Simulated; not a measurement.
# FeSnCu2S4, r2SCAN with spin-orbit coupling: a self-consistent calculation at fixed positions

Program: an electronic-structure code (development build), plane waves with its own PAW datasets. The cell matches entry 1011151 of the Crystallography Open Database, at 1.004 times its volume per atom.

## Input

Lengths are in Å, energies in eV and positions fractional. Keys for the starting density, mixing and convergence are left out.

```yaml
crystal:
  lattice:
    - [0.0, 5.46764, 0.0]
    - [5.46764, 0.0, 0.0]
    - [2.73382, 2.73382, -5.370003]
  atoms:
    - { symbol: Fe, position: [0.0, 0.0, 0.0], spin: 4, spin_axis: [-0.60103, -0.39191, -0.69654] }
    - { symbol: Sn, position: [0.5, 0.5, 0.0] }
    - { symbol: Cu, position: [0.25, 0.75, 0.5], spin: 1, spin_axis: [-0.60103, -0.39191, -0.69654] }
    - { symbol: Cu, position: [0.75, 0.25, 0.5], spin: 1, spin_axis: [-0.60103, -0.39191, -0.69654] }
    - { symbol: S, position: [0.377, 0.377, 0.736] }
    - { symbol: S, position: [0.623, 0.113, 0.264] }
    - { symbol: S, position: [0.887, 0.887, 0.736] }
    - { symbol: S, position: [0.113, 0.623, 0.264] }
kpoints:
  mp_grid: { grid: [4, 4, 4], shift: [0.0, 0.0, 0.5] }
magnetization:
  noncollinear: true
  spin_orbit: true
scf:
  occupations: { method: fermi_dirac }
hamiltonian:
  pseudopotentials: { kind: paw_fr }
  xc: r2scan
basis:
  ecutwfc: 500
```

## Result

- Free energy: -27397.9840 eV per cell, -3424.7480 eV per atom (its zero depends on the PAW datasets)
- Energy extrapolated to zero smearing: -27397.9763 eV per cell
- Valence electrons: 92
- k-points at the start of the run: 64
- Spin: spinor wavefunctions
- Total spin moment of the cell: about (-2.4, -1.6, -2.8) μB

Electrons near each atom are the smooth valence density's integral over a sphere (radii in Å: Fe 1.40, Sn 1.40, Cu 1.40, S 1.32). The spheres may overlap, only waves up to 11 Å⁻¹ are summed, and the values aren't ionic charges. The spin moments are the program's own, under a smooth weight round each atom that overlaps its neighbours', so an atom can show some of a neighbour's spin and they needn't add up to the total.

| Atom | Electrons | Spin moment (x, y, z), μB |
|---|---|---|
| Fe 1 | 15.36 | -1.93, -1.26, -2.24 |
| Sn 2 | 12.37 | 0.00, 0.00, 0.00 |
| Cu 3 | 18.76 | -0.05, -0.03, -0.06 |
| Cu 4 | 18.76 | -0.05, -0.03, -0.06 |
| S 5 | 5.48 | -0.05, -0.03, -0.05 |
| S 6 | 5.48 | -0.05, -0.03, -0.05 |
| S 7 | 5.48 | -0.05, -0.03, -0.05 |
| S 8 | 5.48 | -0.05, -0.03, -0.05 |

Long-wave Fourier components of the smooth valence density, as its integral over the cell times exp(-iG·r), in electrons:

| h k l | d, Å | Re | Im |
|---|---|---|---|
| 0 0 1 | 5.370 | -10.8 | 0.00 |
| 0 1 0 | 4.873 | 3.24 | 0.00 |
| 0 1 1 | 4.873 | 3.24 | 0.00 |
| 1 0 0 | 4.873 | 3.24 | 0.00 |
| 1 0 1 | 4.873 | 3.24 | 0.00 |
| 1 1 1 | 3.866 | -9.67 | 0.00 |
| 1 -1 0 | 3.866 | -9.67 | 0.00 |
| 1 1 0 | 3.138 | 49.7 | 11.3 |
| 1 1 2 | 3.138 | 49.7 | -11.3 |
| 1 -1 1 | 3.138 | 49.7 | 11.3 |
| 1 -1 -1 | 3.138 | 49.7 | -11.3 |
| 0 1 2 | 2.995 | 3.00 | 0.00 |
| 0 1 -1 | 2.995 | 3.00 | 0.00 |
| 1 0 2 | 2.995 | 3.00 | 0.00 |

This state isn't known to be the ground state.
